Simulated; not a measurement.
# Ag3Bi3Se6, a composed functional: a self-consistent calculation at fixed positions

Program: an electronic-structure code (development build), plane waves with its own PAW datasets. The cell is a known structure type with other elements put in, at an estimated volume, with no exact symmetry. It was generated, and needn't be a real material.

## Input

Lengths are in Å, energies in eV and positions fractional. Keys for the starting density, mixing and convergence are left out.

```yaml
crystal:
  lattice:
    - [1.95189158, 3.51666187, 0.04260377]
    - [-2.142313, 3.62660252, -0.06253735]
    - [0.49238002, -0.05389402, 20.40118063]
  atoms:
    - { symbol: Ag, position: [0.96016, 0.987629, 0.99922] }
    - { symbol: Ag, position: [0.345057, 0.299063, 0.667433] }
    - { symbol: Ag, position: [0.750419, 0.634566, 0.332163] }
    - { symbol: Bi, position: [0.03181, 0.008577, 0.501159] }
    - { symbol: Bi, position: [0.335121, 0.357763, 0.169178] }
    - { symbol: Bi, position: [0.656282, 0.664772, 0.83861] }
    - { symbol: Se, position: [0.980179, 0.004158, 0.257659] }
    - { symbol: Se, position: [0.976404, 0.016078, 0.749598] }
    - { symbol: Se, position: [0.350197, 0.30428, 0.920235] }
    - { symbol: Se, position: [0.677343, 0.637682, 0.071138] }
    - { symbol: Se, position: [0.312254, 0.342771, 0.402322] }
    - { symbol: Se, position: [0.617882, 0.686646, 0.595758] }
kpoints:
  mp_grid: { grid: [5, 5, 1], shift: [0.5, 0.0, 0.5] }
magnetization:
  spin_polarized: false
scf:
  occupations: { method: fermi_dirac }
  lower_state_search: "off"
hamiltonian:
  pseudopotentials: { kind: paw }
  xc: { exchange: { rpbe: 0.56, pbe: 0.44 }, correlation: pbesol }
basis:
  ecutwfc: 420
```

## Result

- Free energy: -92953.0523 eV per cell, -7746.0877 eV per atom (its zero depends on the PAW datasets)
- Energy extrapolated to zero smearing: -92953.0339 eV per cell
- Valence electrons: 198
- k-points at the start of the run: 13
- Spin: not polarised

Electrons near each atom are the smooth valence density's integral over a sphere (radii in Å: Ag 1.40, Bi 1.40, Se 1.40). The spheres may overlap, only waves up to 11 Å⁻¹ are summed, and the values aren't ionic charges.

| Atom | Electrons |
|---|---|
| Ag 1 | 17.96 |
| Ag 2 | 17.95 |
| Ag 3 | 18.06 |
| Bi 4 | 12.61 |
| Bi 5 | 12.63 |
| Bi 6 | 12.67 |
| Se 7 | 15.00 |
| Se 8 | 14.95 |
| Se 9 | 15.02 |
| Se 10 | 14.94 |
| Se 11 | 14.99 |
| Se 12 | 14.96 |

Long-wave Fourier components of the smooth valence density, as the integral over the cell of the density times exp(-iG·r), in electrons:

| h k l | d, Å | Re | Im |
|---|---|---|---|
| 0 0 1 | 20.382 | 1.79 | 0.44 |
| 0 0 2 | 10.191 | -2.02 | 3.09 |
| 0 0 3 | 6.794 | 27.5 | 2.81 |
| 0 0 4 | 5.095 | -2.30 | -2.88 |
| 0 0 5 | 4.076 | 2.47 | -1.87 |
| 0 1 0 | 3.630 | 0.06 | -4.28 |
| 0 1 -1 | 3.603 | -1.72 | -7.10 |
| 1 1 0 | 3.568 | -2.62 | 3.60 |
| 0 1 1 | 3.546 | 10.5 | 9.24 |
| 1 1 -1 | 3.516 | 8.26 | 3.86 |
| 1 1 1 | 3.512 | 8.23 | 7.27 |
| 0 1 -2 | 3.470 | -2.65 | 5.74 |
| 1 0 0 | 3.467 | 2.95 | 5.12 |
| 1 0 1 | 3.441 | 10.1 | -2.70 |

This state isn't known to be the ground state.
